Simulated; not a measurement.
# Ga2N2, a composed functional: a self-consistent calculation at fixed positions

Program: an electronic-structure code (development build), plane waves with its own PAW datasets. The cell matches entry 9008868 of the Crystallography Open Database, at 0.994 times its volume per atom.

## Input

Lengths are in Å, energies in eV and positions fractional. Keys for the starting density, mixing and convergence are left out.

```yaml
crystal:
  lattice:
    - [1.587008, 2.748777, 0.0]
    - [-1.587008, 2.748777, 0.0]
    - [0.0, 0.0, 5.156278]
  atoms:
    - { symbol: Ga, position: [0.33333, 0.33334, 0.0] }
    - { symbol: Ga, position: [0.66666, 0.66667, 0.5] }
    - { symbol: "N", position: [0.33333, 0.33334, 0.385] }
    - { symbol: "N", position: [0.66666, 0.66667, 0.885] }
kpoints:
  mp_grid: { grid: [5, 5, 2], shift: [0, 0, 0] }
magnetization:
  spin_polarized: false
scf:
  occupations: { method: fermi_dirac }
hamiltonian:
  pseudopotentials: { kind: paw }
  xc: { exchange: pbe, correlation: pbe, exx: { coeff: 0.297 } }
basis:
  ecutwfc: 420
```

## Result

The hybrid ran on the mesh above. Its free energy and density were then corrected to a 7×7×4 mesh, by adding the change that a PBE run showed between the two meshes.

- Free energy: -8337.2885 eV per cell, -2084.3221 eV per atom (its zero depends on the PAW datasets)
- Valence electrons: 36
- k-points at the start of the run: 10
- Spin: not polarised

Electrons near each atom are the smooth valence density's integral over a sphere (radii in Å: Ga 1.40, N 1.02). The spheres may overlap, only waves up to 11 Å⁻¹ are summed, and the values aren't ionic charges.

| Atom | Electrons |
|---|---|
| Ga 1 | 13.03 |
| Ga 2 | 13.03 |
| N 3 | 5.06 |
| N 4 | 5.06 |

Long-wave Fourier components of the smooth valence density, as its integral over the cell times exp(-iG·r), in electrons:

| h k l | d, Å | Re | Im |
|---|---|---|---|
| 1 1 0 | 2.749 | -11.9 | 0.00 |
| 0 1 0 | 2.749 | -11.9 | 0.00 |
| 1 0 0 | 2.749 | -11.9 | 0.00 |
| 0 0 2 | 2.578 | 17.4 | 6.11 |
| 1 1 1 | 2.426 | 3.27 | 10.2 |
| 1 1 -1 | 2.426 | -3.27 | 10.2 |
| 0 1 1 | 2.426 | -3.27 | -10.2 |
| 0 1 -1 | 2.426 | 3.27 | -10.2 |
| 1 0 1 | 2.426 | -3.27 | -10.2 |
| 1 0 -1 | 2.426 | 3.27 | -10.2 |
| 0 1 2 | 1.881 | -6.94 | -1.79 |
| 0 1 -2 | 1.881 | -6.94 | 1.79 |
| 1 0 2 | 1.881 | -6.94 | -1.79 |
| 1 0 -2 | 1.881 | -6.94 | 1.79 |

This state isn't known to be the ground state.
